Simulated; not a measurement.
# Ag4O6N2, r2SCAN: a self-consistent calculation at fixed positions

Program: an electronic-structure code (development build), plane waves with its own PAW datasets. The cell is a known structure type with other elements put in, then strained and with its atoms displaced. It was generated, and needn't be a real material.

## Input

Lengths are in Å, energies in eV and positions fractional. Keys for the starting density, mixing and convergence are left out.

```yaml
crystal:
  lattice:
    - [4.85617, 0.007263, -0.001688]
    - [0.014299, 9.621479, -0.017427]
    - [-0.112557, -0.006101, 3.273602]
  atoms:
    - { symbol: Ag, position: [0.218226, 0.081003, 0.202147] }
    - { symbol: Ag, position: [0.791185, 0.579195, 0.770166] }
    - { symbol: Ag, position: [0.793531, 0.924309, 0.781319] }
    - { symbol: Ag, position: [0.198596, 0.419024, 0.220001] }
    - { symbol: O, position: [0.994224, 0.249438, 0.90198] }
    - { symbol: O, position: [0.024072, 0.749084, 0.09866] }
    - { symbol: O, position: [0.39171, 0.627622, 0.327725] }
    - { symbol: O, position: [0.607175, 0.137809, 0.657302] }
    - { symbol: O, position: [0.60815, 0.365601, 0.662785] }
    - { symbol: O, position: [0.396131, 0.858296, 0.338051] }
    - { symbol: "N", position: [0.273516, 0.746481, 0.269857] }
    - { symbol: "N", position: [0.724088, 0.25251, 0.743761] }
kpoints:
  mp_grid: { grid: [4, 2, 6], shift: [0.5, 0.5, 0.5] }
magnetization:
  spin_polarized: false
scf:
  occupations: { method: cold, width: 0.1042 }
  lower_state_search: "off"
hamiltonian:
  pseudopotentials: { kind: paw }
  xc: r2scan
basis:
  ecutwfc: 500
```

## Result

- Free energy: -34580.6853 eV per cell, -2881.7238 eV per atom (its zero depends on the PAW datasets)
- Energy extrapolated to zero smearing: -34580.6817 eV per cell
- Valence electrons: 122
- k-points at the start of the run: 24
- Spin: not polarised

Electrons near each atom are the smooth valence density's integral over a sphere (radii in Å: Ag 1.40, O 0.95, N 1.02). The spheres may overlap, only waves up to 11 Å⁻¹ are summed, and the values aren't ionic charges.

| Atom | Electrons |
|---|---|
| Ag 1 | 17.97 |
| Ag 2 | 17.96 |
| Ag 3 | 17.94 |
| Ag 4 | 18.00 |
| O 5 | 5.79 |
| O 6 | 5.89 |
| O 7 | 5.93 |
| O 8 | 5.96 |
| O 9 | 6.00 |
| O 10 | 6.00 |
| N 11 | 6.47 |
| N 12 | 6.34 |

Long-wave Fourier components of the smooth valence density, as its integral over the cell times exp(-iG·r), in electrons:

| h k l | d, Å | Re | Im |
|---|---|---|---|
| 0 1 0 | 9.621 | -0.48 | -0.79 |
| 1 0 0 | 4.853 | 9.51 | -0.50 |
| 0 2 0 | 4.811 | 13.5 | -0.64 |
| 1 1 0 | 4.338 | -11.3 | -0.16 |
| 1 -1 0 | 4.328 | 9.17 | 0.00 |
| 1 2 0 | 3.421 | 1.03 | 2.78 |
| 1 -2 0 | 3.412 | 1.93 | 0.02 |
| 0 0 1 | 3.273 | 8.28 | 0.28 |
| 0 3 0 | 3.207 | 0.40 | 0.04 |
| 0 1 -1 | 3.103 | 3.38 | -1.70 |
| 0 1 1 | 3.096 | 0.58 | -0.53 |
| 1 0 -1 | 2.759 | 75.2 | -2.59 |
| 0 2 -1 | 2.711 | 0.05 | -1.56 |
| 0 2 1 | 2.702 | 0.34 | 0.37 |

This state isn't known to be the ground state.
